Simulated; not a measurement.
# Au4In6Rb, r2SCAN: a self-consistent calculation at fixed positions

Program: an electronic-structure code (development build), plane waves with its own PAW datasets. The cell is strained, with displaced atoms. It was generated, and needn't be a real material.

## Input

Lengths are in Å, energies in eV and positions fractional. Keys for the starting density, mixing and convergence are left out.

```yaml
crystal:
  lattice:
    - [8.325381, -0.043221, -0.107864]
    - [-4.200121, 7.173462, 0.150099]
    - [-0.059891, 0.061656, 4.623423]
  atoms:
    - { symbol: Au, position: [0.341902, 0.684521, 0.960407] }
    - { symbol: Au, position: [0.870659, 0.253562, 0.506745] }
    - { symbol: Au, position: [0.425414, 0.211707, 0.483279] }
    - { symbol: Au, position: [0.811506, 0.619135, 0.484955] }
    - { symbol: In, position: [0.166201, 0.794901, 0.545046] }
    - { symbol: In, position: [0.579845, 0.824357, 0.520593] }
    - { symbol: In, position: [0.218986, 0.387374, 0.451532] }
    - { symbol: In, position: [0.548959, 0.490155, 0.983597] }
    - { symbol: In, position: [0.919242, 0.458018, 0.978832] }
    - { symbol: In, position: [0.550026, 0.064488, 0.046804] }
    - { symbol: Rb, position: [0.988, 0.019821, 0.043902] }
kpoints:
  mp_grid: { grid: [3, 3, 4], shift: [0.5, 0.0, 0.5] }
magnetization:
  spin_polarized: false
scf:
  occupations: { method: gaussian, width: 0.0214 }
  lower_state_search: "off"
hamiltonian:
  pseudopotentials: { kind: paw }
  xc: r2scan
basis:
  ecutwfc: 500
```

## Result

- Free energy: -89605.2344 eV per cell, -8145.9304 eV per atom (its zero depends on the PAW datasets)
- Energy extrapolated to zero smearing: -89605.2344 eV per cell
- Valence electrons: 163
- k-points at the start of the run: 18
- Spin: not polarised

Electrons near each atom are the smooth valence density's integral over a sphere (radii in Å: Au 1.40, In 1.40, Rb 1.40). The spheres may overlap, only waves up to 11 Å⁻¹ are summed, and the values aren't ionic charges.

| Atom | Electrons |
|---|---|
| Au 1 | 17.93 |
| Au 2 | 17.93 |
| Au 3 | 17.80 |
| Au 4 | 17.87 |
| In 5 | 11.46 |
| In 6 | 11.43 |
| In 7 | 11.49 |
| In 8 | 11.37 |
| In 9 | 11.43 |
| In 10 | 11.40 |
| Rb 11 | 7.49 |

Long-wave Fourier components of the smooth valence density, as its integral over the cell times exp(-iG·r), in electrons:

| h k l | d, Å | Re | Im |
|---|---|---|---|
| 1 -1 0 | 7.224 | -18.8 | -0.25 |
| 1 0 0 | 7.162 | -12.9 | 3.81 |
| 0 1 0 | 7.150 | -20.8 | -1.82 |
| 0 0 1 | 4.621 | -24.8 | 0.20 |
| 2 -1 0 | 4.162 | 0.64 | -0.13 |
| 1 -2 0 | 4.154 | -4.38 | 3.91 |
| 1 1 0 | 4.119 | -3.10 | -7.91 |
| 1 -1 -1 | 3.958 | -5.47 | 18.8 |
| 0 1 1 | 3.929 | -12.1 | 9.44 |
| 1 0 -1 | 3.899 | -14.1 | -6.64 |
| 1 0 1 | 3.868 | -9.96 | -6.10 |
| 0 1 -1 | 3.835 | 6.42 | 16.3 |
| 1 -1 1 | 3.831 | -9.95 | 7.88 |
| 2 -2 0 | 3.612 | -12.6 | -22.4 |

This state isn't known to be the ground state.
